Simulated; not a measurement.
# CB2TbNi2, PBE +U: a self-consistent calculation at fixed positions

Program: an electronic-structure code (development build), plane waves with its own PAW datasets. The cell is a slab in vacuum. It was generated, and needn't be a real material.

## Input

Lengths are in Å, energies in eV and positions fractional. Keys for the starting density, mixing and convergence are left out.

```yaml
crystal:
  lattice:
    - [3.458898, 0.0, 0.0]
    - [-0.003584, -3.550016, 0.0]
    - [0.0, 0.0, 20.65106687]
  atoms:
    - { symbol: C, position: [0.071232, 0.060914, 0.41584957], spin: 0.0 }
    - { symbol: B, position: [0.586592, 0.61679, 0.58839899], spin: 0.0 }
    - { symbol: B, position: [0.078793, 0.068108, 0.48365618], spin: 0.0 }
    - { symbol: Tb, position: [0.575031, 0.588858, 0.41160101], spin: 6.0 }
    - { symbol: Ni, position: [0.584295, 0.080596, 0.53567698], spin: 2.0 }
    - { symbol: Ni, position: [0.060539, 0.587941, 0.53782452], spin: 2.0 }
kpoints:
  mp_grid: { grid: [5, 5, 1], shift: [0.5, 0.5, 0.0] }
magnetization:
  spin_polarized: true
scf:
  occupations: { method: gaussian, width: 0.0479 }
hamiltonian:
  pseudopotentials: { kind: paw }
  xc: pbe
  hubbard:
    projectors: all-electron-ortho-atomic
    sites:
      - { species: Ni, l: d, u_eff: 1.48 }
      - { species: Tb, l: f, u_eff: 4.25 }
efield:
  axis: 3
  dipole_correction: true
  amplitude: -0.113
basis:
  ecutwfc: 420
```

## Result

- Free energy: -22183.2080 eV per cell, -3697.2013 eV per atom (its zero depends on the PAW datasets)
- Energy extrapolated to zero smearing: -22183.2075 eV per cell
- Valence electrons: 65
- k-points at the start of the run: 13
- Spin: collinear
- Total spin moment of the cell: about 6.0 μB

Electrons near each atom are the smooth valence density's integral over a sphere (radii in Å: C 1.06, B 1.15, Tb 1.40, Ni 1.38). The spheres may overlap, only waves up to 11 Å⁻¹ are summed, and the values aren't ionic charges. The spin moments are the program's own, from other spheres that don't overlap.

| Atom | Electrons | Spin moment, μB |
|---|---|---|
| C 1 | 4.08 | -0.03 |
| B 2 | 2.64 | 0.01 |
| B 3 | 3.65 | 0.00 |
| Tb 4 | 16.81 | 5.92 |
| Ni 5 | 18.24 | 0.01 |
| Ni 6 | 18.24 | -0.01 |

Long-wave Fourier components of the smooth valence density, as its integral over the cell times exp(-iG·r), in electrons:

| h k l | d, Å | Re | Im |
|---|---|---|---|
| 0 0 1 | 20.651 | -59.6 | -2.39 |
| 0 0 2 | 10.325 | 45.3 | 1.91 |
| 0 0 3 | 6.884 | -26.7 | 2.87 |
| 0 0 4 | 5.163 | 9.09 | -11.3 |
| 0 0 5 | 4.130 | 3.67 | 21.2 |
| 0 1 0 | 3.550 | -7.39 | 6.66 |
| 0 1 1 | 3.499 | 8.09 | -2.14 |
| 0 1 -1 | 3.499 | 3.79 | -9.02 |
| 1 0 0 | 3.459 | -7.52 | 6.44 |
| 0 0 6 | 3.442 | -10.3 | -29.7 |
| 1 0 1 | 3.411 | 7.58 | -1.46 |
| 1 0 -1 | 3.411 | 4.55 | -9.72 |
| 0 1 2 | 3.357 | -5.64 | -3.00 |
| 0 1 -2 | 3.357 | 1.42 | 8.43 |

This state isn't known to be the ground state. An open f shell has many self-consistent states, and a run often ends in a higher one.
